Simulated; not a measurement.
# NAsEu3Si4Os4, PBE: a self-consistent calculation at fixed positions

Program: an electronic-structure code (development build), plane waves with its own PAW datasets. The cell is a stack of two films. It was generated, and needn't be a real material.

## Input

Lengths are in Å, energies in eV and positions fractional. Keys for the starting density, mixing and convergence are left out.

```yaml
crystal:
  lattice:
    - [4.894165, -0.022208, 0.058702]
    - [0.022208, -4.971689, -0.078739]
    - [0.125954, 0.168947, 10.522597]
  atoms:
    - { symbol: "N", position: [0.605009, 0.807636, 0.139673] }
    - { symbol: As, position: [0.050216, 0.30776, 0.403184] }
    - { symbol: Eu, position: [0.07029, 0.825164, 0.132799] }
    - { symbol: Eu, position: [0.563118, 0.787156, 0.358183] }
    - { symbol: Eu, position: [0.579, 0.288729, 0.150708] }
    - { symbol: Si, position: [0.563901, 0.041793, 0.70953] }
    - { symbol: Si, position: [0.084354, 0.320301, 0.664691] }
    - { symbol: Si, position: [0.883749, 0.850815, 0.910989] }
    - { symbol: Si, position: [0.432731, 0.493654, 0.842675] }
    - { symbol: Os, position: [0.904543, 0.319116, 0.849677] }
    - { symbol: Os, position: [0.3541, 0.968176, 0.921673] }
    - { symbol: Os, position: [0.622171, 0.542935, 0.633908] }
    - { symbol: Os, position: [0.071571, 0.825055, 0.710311] }
kpoints:
  mp_grid: { grid: [4, 4, 2], shift: [0.5, 0.0, 0.0] }
magnetization:
  spin_polarized: false
scf:
  occupations: { method: fermi_dirac }
  lower_state_search: "off"
hamiltonian:
  pseudopotentials: { kind: paw }
  xc: pbe
basis:
  ecutwfc: 420
```

## Result

- Free energy: -79600.9890 eV per cell, -6123.1530 eV per atom (its zero depends on the PAW datasets)
- Energy extrapolated to zero smearing: -79599.7646 eV per cell
- Valence electrons: 151
- k-points at the start of the run: 16
- Spin: not polarised

Electrons near each atom are the smooth valence density's integral over a sphere (radii in Å: N 1.02, As 1.40, Eu 1.40, Si 1.40, Os 1.40). The spheres may overlap, only waves up to 11 Å⁻¹ are summed, and the values aren't ionic charges.

| Atom | Electrons |
|---|---|
| N 1 | 4.77 |
| As 2 | 13.77 |
| Eu 3 | 15.06 |
| Eu 4 | 14.78 |
| Eu 5 | 14.82 |
| Si 6 | 3.61 |
| Si 7 | 4.10 |
| Si 8 | 4.11 |
| Si 9 | 3.75 |
| Os 10 | 15.19 |
| Os 11 | 15.06 |
| Os 12 | 14.84 |
| Os 13 | 15.02 |

Long-wave Fourier components of the smooth valence density, as its integral over the cell times exp(-iG·r), in electrons:

| h k l | d, Å | Re | Im |
|---|---|---|---|
| 0 0 1 | 10.516 | 12.1 | 7.86 |
| 0 0 2 | 5.258 | -18.1 | -0.13 |
| 0 1 0 | 4.970 | 3.98 | 8.93 |
| 1 0 0 | 4.893 | 1.41 | 5.27 |
| 0 1 -1 | 4.550 | 18.2 | 2.80 |
| 1 0 1 | 4.478 | 1.57 | 7.04 |
| 0 1 1 | 4.439 | 19.4 | -6.35 |
| 1 0 -1 | 4.396 | -3.31 | -19.1 |
| 0 1 -2 | 3.671 | -12.4 | -13.4 |
| 1 0 2 | 3.626 | 3.90 | 0.94 |
| 0 1 2 | 3.555 | 17.0 | -0.52 |
| 1 0 -2 | 3.540 | -11.0 | -14.2 |
| 0 0 3 | 3.505 | -2.42 | -14.4 |
| 1 1 0 | 3.503 | 8.97 | -24.9 |

This state isn't known to be the ground state.
